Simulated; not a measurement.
# VRh2Sn, r2SCAN with spin-orbit coupling: a self-consistent calculation at fixed positions

Program: an electronic-structure code (development build), plane waves with its own PAW datasets. The cell matches entry 1522973 of the Crystallography Open Database, at 1.012 times its volume per atom.

## Input

Lengths are in Å, energies in eV and positions fractional. Keys for the starting density, mixing and convergence are left out.

```yaml
crystal:
  lattice:
    - [0.0, 3.108075, 3.108075]
    - [3.108075, 0.0, 3.108075]
    - [3.108075, 3.108075, 0.0]
  atoms:
    - { symbol: V, position: [0.5, 0.5, 0.5] }
    - { symbol: Rh, position: [0.25, 0.25, 0.25] }
    - { symbol: Rh, position: [0.75, 0.75, 0.75] }
    - { symbol: Sn, position: [0.0, 0.0, 0.0] }
kpoints:
  mp_grid: { grid: [5, 5, 5], shift: [0.0, 0.0, 0.0] }
magnetization:
  noncollinear: true
  spin_orbit: true
scf:
  occupations: { method: fermi_dirac }
hamiltonian:
  pseudopotentials: { kind: paw_fr }
  xc: r2scan
basis:
  ecutwfc: 500
```

## Result

- Free energy: -21762.6559 eV per cell, -5440.6640 eV per atom (its zero depends on the PAW datasets)
- Energy extrapolated to zero smearing: -21762.5440 eV per cell
- Valence electrons: 61
- k-points at the start of the run: 10
- Spin: spinor wavefunctions, with every site's spin moment under 0.01 μB

Electrons near each atom are the smooth valence density's integral over a sphere (radii in Å: V 1.40, Rh 1.40, Sn 1.40). The spheres may overlap, only waves up to 11 Å⁻¹ are summed, and the values aren't ionic charges.

| Atom | Electrons |
|---|---|
| V 1 | 12.16 |
| Rh 2 | 16.49 |
| Rh 3 | 16.49 |
| Sn 4 | 12.58 |

Long-wave Fourier components of the smooth valence density, as the integral over the cell of the density times exp(-iG·r), in electrons:

| h k l | d, Å | Re | Im |
|---|---|---|---|
| 1 1 1 | 3.589 | 0.03 | 0.00 |
| 0 0 1 | 3.589 | 0.03 | 0.00 |
| 0 1 0 | 3.589 | 0.03 | 0.00 |
| 1 0 0 | 3.589 | 0.03 | 0.00 |
| 0 1 1 | 3.108 | -5.25 | 0.00 |
| 1 0 1 | 3.108 | -5.25 | 0.00 |
| 1 1 0 | 3.108 | -5.25 | 0.00 |
| 0 1 -1 | 2.198 | 27.5 | 0.00 |
| 1 0 -1 | 2.198 | 27.5 | 0.00 |
| 1 1 2 | 2.198 | 27.5 | 0.00 |
| 1 2 1 | 2.198 | 27.5 | 0.00 |
| 1 -1 0 | 2.198 | 27.5 | 0.00 |
| 2 1 1 | 2.198 | 27.5 | 0.00 |
| 0 2 1 | 1.874 | -0.44 | 0.00 |

A later search on this cell and these settings reached a lower state, so the state above isn't the ground state.
